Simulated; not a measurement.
# Na2Al2H8, a composed functional: a self-consistent calculation at fixed positions

Program: an electronic-structure code (development build), plane waves with its own PAW datasets. The cell matches entry 1533929 of the Crystallography Open Database, at 0.972 times its volume per atom.

## Input

Lengths are in Å, energies in eV and positions fractional. Keys for the starting density, mixing and convergence are left out.

```yaml
crystal:
  lattice:
    - [0.0, 4.785103, 0.0]
    - [4.785103, 0.0, 0.0]
    - [2.392552, 2.392552, -5.230921]
  atoms:
    - { symbol: Na, position: [0.375, 0.125, 0.75] }
    - { symbol: Na, position: [0.625, 0.875, 0.25] }
    - { symbol: Al, position: [0.875, 0.625, 0.75] }
    - { symbol: Al, position: [0.125, 0.375, 0.25] }
    - { symbol: H, position: [0.6367, 0.3026, 0.92] }
    - { symbol: H, position: [0.8026, 0.4433, 0.42] }
    - { symbol: H, position: [0.9433, 0.7774, 0.92] }
    - { symbol: H, position: [0.2774, 0.1367, 0.42] }
    - { symbol: H, position: [0.3633, 0.6974, 0.08] }
    - { symbol: H, position: [0.1974, 0.5567, 0.58] }
    - { symbol: H, position: [0.0567, 0.2226, 0.08] }
    - { symbol: H, position: [0.7226, 0.8633, 0.58] }
kpoints:
  mp_grid: { grid: [4, 4, 4], shift: [0.0, 0.0, 0.0] }
magnetization:
  spin_polarized: false
scf:
  occupations: { method: tetrahedron }
  lower_state_search: "off"
hamiltonian:
  pseudopotentials: { kind: paw }
  xc: { exchange: slater, correlation: none }
basis:
  ecutwfc: 420
```

## Result

- Free energy: -3976.3217 eV per cell, -331.3601 eV per atom (its zero depends on the PAW datasets)
- Valence electrons: 32
- k-points at the start of the run: 14
- Spin: not polarised

Electrons near each atom are the smooth valence density's integral over a sphere (radii in Å: Na 1.40, Al 1.40, H 0.66). The spheres may overlap, only waves up to 11 Å⁻¹ are summed, and the values aren't ionic charges.

| Atom | Electrons |
|---|---|
| Na 1 | 8.35 |
| Na 2 | 8.35 |
| Al 3 | 2.54 |
| Al 4 | 2.54 |
| H 5 | 0.68 |
| H 6 | 0.68 |
| H 7 | 0.68 |
| H 8 | 0.68 |
| H 9 | 0.68 |
| H 10 | 0.68 |
| H 11 | 0.68 |
| H 12 | 0.68 |

Long-wave Fourier components of the smooth valence density, as its integral over the cell times exp(-iG·r), in electrons:

| h k l | d, Å | Re | Im |
|---|---|---|---|
| 0 1 0 | 4.351 | 8.00 | 0.00 |
| 1 0 0 | 4.351 | -8.00 | 0.00 |
| 0 1 1 | 4.351 | 8.00 | 0.00 |
| 1 0 1 | 4.351 | 8.00 | 0.00 |
| 1 1 0 | 2.841 | -13.8 | 0.00 |
| 1 1 2 | 2.841 | 13.8 | 0.00 |
| 1 -1 1 | 2.841 | 13.8 | 0.00 |
| 1 -1 -1 | 2.841 | -13.8 | 0.00 |
| 0 1 -1 | 2.818 | -7.68 | 0.00 |
| 1 0 -1 | 2.818 | -7.68 | 0.00 |
| 0 1 2 | 2.818 | -7.68 | 0.00 |
| 1 0 2 | 2.818 | 7.68 | 0.00 |
| 0 0 2 | 2.615 | -10.3 | 0.00 |
| 0 2 1 | 2.393 | 8.95 | 0.00 |

This state isn't known to be the ground state.
